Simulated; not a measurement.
# Os2Ga4, PBE: a self-consistent calculation at fixed positions

Program: an electronic-structure code (development build), plane waves with its own PAW datasets. The cell is disordered. It was generated, and needn't be a real material.

## Input

Lengths are in Å, energies in eV and positions fractional. Keys for the starting density, mixing and convergence are left out.

```yaml
crystal:
  lattice:
    - [3.66964, 0.059504, 0.257662]
    - [-0.849431, 4.595394, -0.460953]
    - [-0.151248, -0.758839, 5.241459]
  atoms:
    - { symbol: Os, position: [0.813866, 0.747515, 0.631797] }
    - { symbol: Os, position: [0.582828, 0.171856, 0.9831] }
    - { symbol: Ga, position: [0.23523, 0.415926, 0.72167] }
    - { symbol: Ga, position: [0.299755, 0.970125, 0.356892] }
    - { symbol: Ga, position: [0.759722, 0.727749, 0.107328] }
    - { symbol: Ga, position: [0.118406, 0.409678, 0.281591] }
kpoints:
  mp_grid: { grid: [5, 4, 4], shift: [0.0, 0.5, 0.0] }
magnetization:
  spin_polarized: false
scf:
  occupations: { method: fermi_dirac }
  lower_state_search: "off"
hamiltonian:
  pseudopotentials: { kind: paw }
  xc: pbe
basis:
  ecutwfc: 420
```

## Result

- Free energy: -37897.8068 eV per cell, -6316.3011 eV per atom (its zero depends on the PAW datasets)
- Energy extrapolated to zero smearing: -37897.7435 eV per cell
- Valence electrons: 84
- k-points at the start of the run: 40
- Spin: not polarised

Electrons near each atom are the smooth valence density's integral over a sphere (radii in Å: Os 1.40, Ga 1.40). The spheres may overlap, only waves up to 11 Å⁻¹ are summed, and the values aren't ionic charges.

| Atom | Electrons |
|---|---|
| Os 1 | 15.01 |
| Os 2 | 15.07 |
| Ga 3 | 12.52 |
| Ga 4 | 12.68 |
| Ga 5 | 12.69 |
| Ga 6 | 12.74 |

Long-wave Fourier components of the smooth valence density, as its integral over the cell times exp(-iG·r), in electrons:

| h k l | d, Å | Re | Im |
|---|---|---|---|
| 0 0 1 | 5.154 | 1.73 | -4.77 |
| 0 1 0 | 4.503 | -3.75 | 2.87 |
| 0 1 -1 | 3.857 | 1.11 | -1.99 |
| 1 0 0 | 3.625 | 0.68 | -0.91 |
| 1 -1 0 | 3.087 | 6.78 | -1.50 |
| 0 1 1 | 3.061 | 1.49 | -12.8 |
| 1 0 -1 | 2.967 | -4.71 | 16.1 |
| 1 0 1 | 2.963 | -14.3 | 12.0 |
| 1 -1 1 | 2.851 | -7.00 | 7.00 |
| 1 1 0 | 2.618 | -29.4 | 9.99 |
| 0 0 2 | 2.577 | -8.63 | -5.82 |
| 0 1 -2 | 2.497 | -1.00 | -7.18 |
| 1 -1 -1 | 2.483 | 1.43 | -9.27 |
| 1 1 -1 | 2.472 | 15.9 | 4.22 |

This state isn't known to be the ground state.
